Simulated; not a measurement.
# B13N2, a composed functional: a self-consistent calculation at fixed positions

Program: an electronic-structure code (development build), plane waves with its own PAW datasets. The cell matches entry 2016168 of the Crystallography Open Database, at 1.046 times its volume per atom.

## Input

Lengths are in Å, energies in eV and positions fractional. Keys for the starting density, mixing and convergence are left out.

```yaml
crystal:
  lattice:
    - [2.76374291, 1.59563125, 4.14983698]
    - [-2.76372261, 1.59563125, 4.14983698]
    - [-1.015e-05, -3.1912625, 4.14983698]
  atoms:
    - { symbol: B, position: [0.2096, 0.6921, 0.2096] }
    - { symbol: B, position: [0.2096, 0.2096, 0.6921] }
    - { symbol: B, position: [0.6921, 0.2096, 0.2096] }
    - { symbol: B, position: [0.7904, 0.3079, 0.7904] }
    - { symbol: B, position: [0.3079, 0.7904, 0.7904] }
    - { symbol: B, position: [0.7904, 0.7904, 0.3079] }
    - { symbol: B, position: [0.0032, 0.6439, 0.0031] }
    - { symbol: B, position: [0.0031, 0.0032, 0.6439] }
    - { symbol: B, position: [0.6439, 0.0031, 0.0032] }
    - { symbol: B, position: [0.9969, 0.3561, 0.9968] }
    - { symbol: B, position: [0.3561, 0.9968, 0.9969] }
    - { symbol: B, position: [0.9968, 0.9969, 0.3561] }
    - { symbol: "N", position: [0.3744, 0.3744, 0.3744] }
    - { symbol: "N", position: [0.6256, 0.6256, 0.6256] }
    - { symbol: B, position: [0.5, 0.5, 0.5] }
kpoints:
  mp_grid: { grid: [4, 4, 4], shift: [0.0, 0.0, 0.0] }
magnetization:
  spin_polarized: false
scf:
  occupations: { method: tetrahedron }
  lower_state_search: "off"
hamiltonian:
  pseudopotentials: { kind: paw }
  xc: { exchange: { rpbe: 0.49, rpw86: 0.51 }, correlation: lyp }
basis:
  ecutwfc: 420
```

## Result

- Free energy: -2823.5114 eV per cell, -188.2341 eV per atom (its zero depends on the PAW datasets)
- Valence electrons: 49
- k-points at the start of the run: 24
- Spin: not polarised

Electrons near each atom are the smooth valence density's integral over a sphere (radii in Å: B 1.15, N 1.02). The spheres may overlap, only waves up to 11 Å⁻¹ are summed, and the values aren't ionic charges.

| Atom | Electrons |
|---|---|
| B 1 | 3.67 |
| B 2 | 3.67 |
| B 3 | 3.67 |
| B 4 | 3.67 |
| B 5 | 3.67 |
| B 6 | 3.67 |
| B 7 | 3.54 |
| B 8 | 3.54 |
| B 9 | 3.54 |
| B 10 | 3.54 |
| B 11 | 3.54 |
| B 12 | 3.54 |
| N 13 | 5.44 |
| N 14 | 5.44 |
| B 15 | 3.25 |

Long-wave Fourier components of the smooth valence density, as its integral over the cell times exp(-iG·r), in electrons:

| h k l | d, Å | Re | Im |
|---|---|---|---|
| 1 0 0 | 4.468 | -1.13 | 0.00 |
| 0 1 0 | 4.468 | -1.13 | 0.00 |
| 0 0 1 | 4.468 | -1.13 | 0.00 |
| 1 1 1 | 4.150 | 5.74 | 0.00 |
| 0 1 1 | 3.795 | 3.56 | 0.00 |
| 1 0 1 | 3.795 | 3.56 | 0.00 |
| 1 1 0 | 3.795 | 3.56 | 0.00 |
| 1 0 -1 | 2.764 | 4.14 | 0.00 |
| 1 -1 0 | 2.764 | 4.14 | 0.00 |
| 0 1 -1 | 2.764 | 4.14 | 0.00 |
| 2 1 1 | 2.609 | -9.41 | 0.00 |
| 1 2 1 | 2.609 | -9.41 | 0.00 |
| 1 1 2 | 2.609 | -9.41 | 0.00 |
| 1 -1 -1 | 2.350 | -9.91 | 0.00 |

This state isn't known to be the ground state.
